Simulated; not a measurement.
# SiBH5, PBE: a self-consistent calculation at fixed positions

Program: an electronic-structure code (development build), plane waves with its own PAW datasets. The system is an isolated atom, molecule or cluster in a periodic box.

## Input

Lengths are in Å, energies in eV and positions fractional. Keys for the starting density, mixing and convergence are left out.

```yaml
crystal:
  lattice:
    - [13.615815, 0.0, 0.0]
    - [0.0, 13.500933, 0.0]
    - [0.0, 0.0, 12.68]
  atoms:
    - { symbol: Si, position: [0.462617589, 0.465829751, 0.499904876] }
    - { symbol: B, position: [0.554920022, 0.551001084, 0.416958278] }
    - { symbol: H, position: [0.368007602, 0.509889368, 0.488677422] }
    - { symbol: H, position: [0.494799689, 0.462472077, 0.604832554] }
    - { symbol: H, position: [0.462712256, 0.37113903, 0.453453275] }
    - { symbol: H, position: [0.534612866, 0.62886097, 0.396623758] }
    - { symbol: H, position: [0.631992398, 0.517011268, 0.395167446] }
kpoints:
  mp_grid: { grid: [1, 1, 1], shift: [0.0, 0.0, 0.0] }
magnetization:
  spin_polarized: false
scf:
  occupations: { method: fixed }
  lower_state_search: "off"
hamiltonian:
  pseudopotentials: { kind: paw }
  xc: pbe
basis:
  ecutwfc: 420
```

## Result

- Free energy: -869.3700 eV per cell, -124.1957 eV per atom (its zero depends on the PAW datasets)
- Valence electrons: 12
- k-points at the start of the run: 1
- Spin: not polarised

Electrons near each atom are the smooth valence density's integral over a sphere (radii in Å: Si 1.40, B 1.15, H 0.66). The spheres may overlap, only waves up to 11 Å⁻¹ are summed, and the values aren't ionic charges.

| Atom | Electrons |
|---|---|
| Si 1 | 4.27 |
| B 2 | 3.15 |
| H 3 | 0.76 |
| H 4 | 0.76 |
| H 5 | 0.76 |
| H 6 | 0.85 |
| H 7 | 0.80 |

Long-wave Fourier components of the smooth valence density, as its integral over the cell times exp(-iG·r), in electrons:

| h k l | d, Å | Re | Im |
|---|---|---|---|
| 1 0 0 | 13.616 | -10.6 | 0.04 |
| 0 1 0 | 13.501 | -10.6 | 0.04 |
| 0 0 1 | 12.680 | -10.5 | -2.39 |
| 1 1 0 | 9.587 | 8.49 | 0.00 |
| 1 -1 0 | 9.587 | 10.1 | -0.07 |
| 1 0 1 | 9.279 | 10.2 | 2.23 |
| 1 0 -1 | 9.279 | 8.25 | -1.73 |
| 0 1 1 | 9.243 | 10.2 | 2.12 |
| 0 1 -1 | 9.243 | 8.42 | -1.82 |
| 1 1 1 | 7.647 | -9.11 | -1.70 |
| 1 1 -1 | 7.647 | -5.76 | 0.83 |
| 1 -1 1 | 7.647 | -8.90 | -1.96 |
| 1 -1 -1 | 7.647 | -8.73 | 1.89 |
| 2 0 0 | 6.808 | 7.12 | -0.11 |

This state isn't known to be the ground state.
